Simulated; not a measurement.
# CsP3Al4, a composed functional: a self-consistent calculation at fixed positions

Program: an electronic-structure code (development build), plane waves with its own PAW datasets. The cell is a known structure type with other elements put in, at an estimated volume. It was generated, and needn't be a real material.

## Input

Lengths are in Å, energies in eV and positions fractional. Keys for the starting density, mixing and convergence are left out.

```yaml
crystal:
  lattice:
    - [4.078658, 0.0, 0.0]
    - [0.0, 4.078658, 0.0]
    - [0.0, 0.0, 10.315802]
  atoms:
    - { symbol: Cs, position: [0.0, 0.0, 0.5] }
    - { symbol: P, position: [0.5, 0.5, 0.27771] }
    - { symbol: P, position: [0.5, 0.5, 0.72229] }
    - { symbol: P, position: [0.0, 0.0, 0.0] }
    - { symbol: Al, position: [0.0, 0.5, 0.15339] }
    - { symbol: Al, position: [0.5, 0.0, 0.15339] }
    - { symbol: Al, position: [0.0, 0.5, 0.84661] }
    - { symbol: Al, position: [0.5, 0.0, 0.84661] }
kpoints:
  mp_grid: { grid: [5, 5, 2], shift: [0.0, 0.0, 0.5] }
magnetization:
  spin_polarized: false
scf:
  occupations: { method: fermi_dirac }
  lower_state_search: "off"
hamiltonian:
  pseudopotentials: { kind: paw }
  xc: { exchange: r2scan, correlation: pbe }
basis:
  ecutwfc: 500
```

## Result

- Free energy: -10125.7681 eV per cell, -1265.7210 eV per atom (its zero depends on the PAW datasets)
- Energy extrapolated to zero smearing: -10125.6827 eV per cell
- Valence electrons: 36
- k-points at the start of the run: 6
- Spin: not polarised

Electrons near each atom are the smooth valence density's integral over a sphere (radii in Å: Cs 1.40, P 1.39, Al 1.40). The spheres may overlap, only waves up to 11 Å⁻¹ are summed, and the values aren't ionic charges.

| Atom | Electrons |
|---|---|
| Cs 1 | 6.72 |
| P 2 | 4.72 |
| P 3 | 4.72 |
| P 4 | 4.77 |
| Al 5 | 2.24 |
| Al 6 | 2.24 |
| Al 7 | 2.24 |
| Al 8 | 2.24 |

Long-wave Fourier components of the smooth valence density, as its integral over the cell times exp(-iG·r), in electrons:

| h k l | d, Å | Re | Im |
|---|---|---|---|
| 0 0 1 | 10.316 | 0.91 | 0.00 |
| 0 0 2 | 5.158 | 0.29 | 0.00 |
| 0 1 0 | 4.079 | 1.78 | 0.00 |
| 1 0 0 | 4.079 | 1.78 | 0.00 |
| 0 1 1 | 3.793 | -0.69 | 0.00 |
| 0 1 -1 | 3.793 | -0.69 | 0.00 |
| 1 0 1 | 3.793 | -0.69 | 0.00 |
| 1 0 -1 | 3.793 | -0.69 | 0.00 |
| 0 0 3 | 3.439 | -2.21 | 0.00 |
| 0 1 2 | 3.199 | 9.30 | 0.00 |
| 0 1 -2 | 3.199 | 9.30 | 0.00 |
| 1 0 2 | 3.199 | 9.30 | 0.00 |
| 1 0 -2 | 3.199 | 9.30 | 0.00 |
| 1 1 0 | 2.884 | 6.21 | 0.00 |

This state isn't known to be the ground state.
